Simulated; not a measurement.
# In2, PBE: a self-consistent calculation at fixed positions

Program: an electronic-structure code (development build), plane waves with its own PAW datasets. The cell is a known structure type with other elements put in, then strained and with its atoms displaced. It was generated, and needn't be a real material.

## Input

Lengths are in Å, energies in eV and positions fractional. Keys for the starting density, mixing and convergence are left out.

```yaml
crystal:
  lattice:
    - [2.083856, -3.672109, 0.084498]
    - [-0.113203, 2.400029, -3.543041]
    - [2.371221, 3.62488, 0.026548]
  atoms:
    - { symbol: In, position: [0.243109, 0.763628, 0.708051] }
    - { symbol: In, position: [0.764883, 0.235633, 0.291201] }
kpoints:
  mp_grid: { grid: [5, 5, 5], shift: [0.5, 0.0, 0.5] }
magnetization:
  spin_polarized: false
scf:
  occupations: { method: fermi_dirac }
  lower_state_search: "off"
hamiltonian:
  pseudopotentials: { kind: paw }
  xc: pbe
basis:
  ecutwfc: 420
```

## Result

- Free energy: -11195.3493 eV per cell, -5597.6747 eV per atom (its zero depends on the PAW datasets)
- Energy extrapolated to zero smearing: -11195.3328 eV per cell
- Valence electrons: 26
- k-points at the start of the run: 63
- Spin: not polarised

Electrons near each atom are the smooth valence density's integral over a sphere (radii in Å: In 1.40). The spheres may overlap, only waves up to 11 Å⁻¹ are summed, and the values aren't ionic charges.

| Atom | Electrons |
|---|---|
| In 1 | 11.44 |
| In 2 | 11.44 |

Long-wave Fourier components of the smooth valence density, as its integral over the cell times exp(-iG·r), in electrons:

| h k l | d, Å | Re | Im |
|---|---|---|---|
| 0 0 1 | 3.698 | -4.58 | -0.01 |
| 0 1 0 | 3.518 | 1.51 | 0.00 |
| 1 0 0 | 3.455 | 1.15 | -0.03 |
| 1 -1 -1 | 3.448 | 1.77 | -0.05 |
| 1 -1 0 | 3.161 | -15.5 | 0.43 |
| 1 0 -1 | 3.003 | -14.7 | 0.41 |
| 0 1 1 | 3.003 | -14.8 | -0.07 |
| 0 1 -1 | 2.253 | 10.4 | 0.00 |
| 1 0 1 | 2.220 | 10.3 | -0.23 |
| 1 -1 -2 | 2.160 | 9.80 | -0.32 |
| 1 -2 -1 | 2.137 | 10.4 | -0.33 |
| 2 -1 -1 | 2.109 | 10.2 | -0.56 |
| 1 1 0 | 2.089 | 10.1 | -0.23 |
| 1 -1 1 | 1.952 | 3.75 | -0.09 |

This state isn't known to be the ground state.
